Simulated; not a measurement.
# Bi2Ba2Se8B2, r2SCAN: a self-consistent calculation at fixed positions

Program: an electronic-structure code (development build), plane waves with its own PAW datasets. The cell is a known structure type with other elements put in, at an estimated volume. It was generated, and needn't be a real material.

## Input

Lengths are in Å, energies in eV and positions fractional. Keys for the starting density, mixing and convergence are left out.

```yaml
crystal:
  lattice:
    - [0.0, 6.507347, 0.0]
    - [7.808462, -3.253673, 0.0]
    - [1.584187, 0.0, -7.714796]
  atoms:
    - { symbol: Bi, position: [0.4535, 0.907, 0.2573] }
    - { symbol: Bi, position: [0.5465, 0.093, 0.7427] }
    - { symbol: Ba, position: [0.81908, 0.63816, 0.69226] }
    - { symbol: Ba, position: [0.18092, 0.36184, 0.30774] }
    - { symbol: Se, position: [0.3411, 0.6822, 0.5497] }
    - { symbol: Se, position: [0.6589, 0.3178, 0.4503] }
    - { symbol: Se, position: [0.9657, 0.9314, 0.3195] }
    - { symbol: Se, position: [0.0343, 0.0686, 0.6805] }
    - { symbol: Se, position: [0.61098, 0.71916, 0.0688] }
    - { symbol: Se, position: [0.89182, 0.28084, 0.9312] }
    - { symbol: Se, position: [0.38902, 0.28084, 0.9312] }
    - { symbol: Se, position: [0.10818, 0.71916, 0.0688] }
    - { symbol: B, position: [0.8969, 0.7938, 0.1556] }
    - { symbol: B, position: [0.1031, 0.2062, 0.8444] }
kpoints:
  mp_grid: { grid: [3, 3, 3], shift: [0.0, 0.0, 0.5] }
magnetization:
  spin_polarized: false
scf:
  occupations: { method: fermi_dirac }
  lower_state_search: "off"
hamiltonian:
  pseudopotentials: { kind: paw }
  xc: r2scan
basis:
  ecutwfc: 500
```

## Result

- Free energy: -80901.7984 eV per cell, -5778.6999 eV per atom (its zero depends on the PAW datasets)
- Energy extrapolated to zero smearing: -80901.7984 eV per cell
- Valence electrons: 184
- k-points at the start of the run: 10
- Spin: not polarised

Electrons near each atom are the smooth valence density's integral over a sphere (radii in Å: Bi 1.40, Ba 1.40, Se 1.40, B 1.15). The spheres may overlap, only waves up to 11 Å⁻¹ are summed, and the values aren't ionic charges.

| Atom | Electrons |
|---|---|
| Bi 1 | 12.68 |
| Bi 2 | 12.68 |
| Ba 3 | 7.28 |
| Ba 4 | 7.28 |
| Se 5 | 15.02 |
| Se 6 | 15.02 |
| Se 7 | 15.32 |
| Se 8 | 15.32 |
| Se 9 | 15.27 |
| Se 10 | 15.27 |
| Se 11 | 15.27 |
| Se 12 | 15.27 |
| B 13 | 3.34 |
| B 14 | 3.34 |

Long-wave Fourier components of the smooth valence density, as its integral over the cell times exp(-iG·r), in electrons:

| h k l | d, Å | Re | Im |
|---|---|---|---|
| 0 0 1 | 7.715 | 9.00 | 0.00 |
| 0 1 0 | 7.649 | 16.3 | 0.00 |
| 0 1 1 | 6.077 | 27.1 | 0.00 |
| 1 0 0 | 5.988 | -0.91 | 0.00 |
| 1 -1 0 | 5.988 | -0.91 | 0.00 |
| 0 1 -1 | 4.956 | -38.8 | 0.00 |
| 1 0 1 | 4.922 | 1.79 | 0.00 |
| 1 -1 -1 | 4.922 | 1.79 | 0.00 |
| 1 0 -1 | 4.560 | 5.93 | 0.00 |
| 1 -1 1 | 4.560 | 5.93 | 0.00 |
| 1 1 0 | 4.014 | 21.2 | 0.00 |
| 1 -2 0 | 4.014 | 21.2 | 0.00 |
| 0 0 2 | 3.857 | 8.64 | 0.00 |
| 0 2 0 | 3.824 | -43.4 | 0.00 |

This state isn't known to be the ground state.
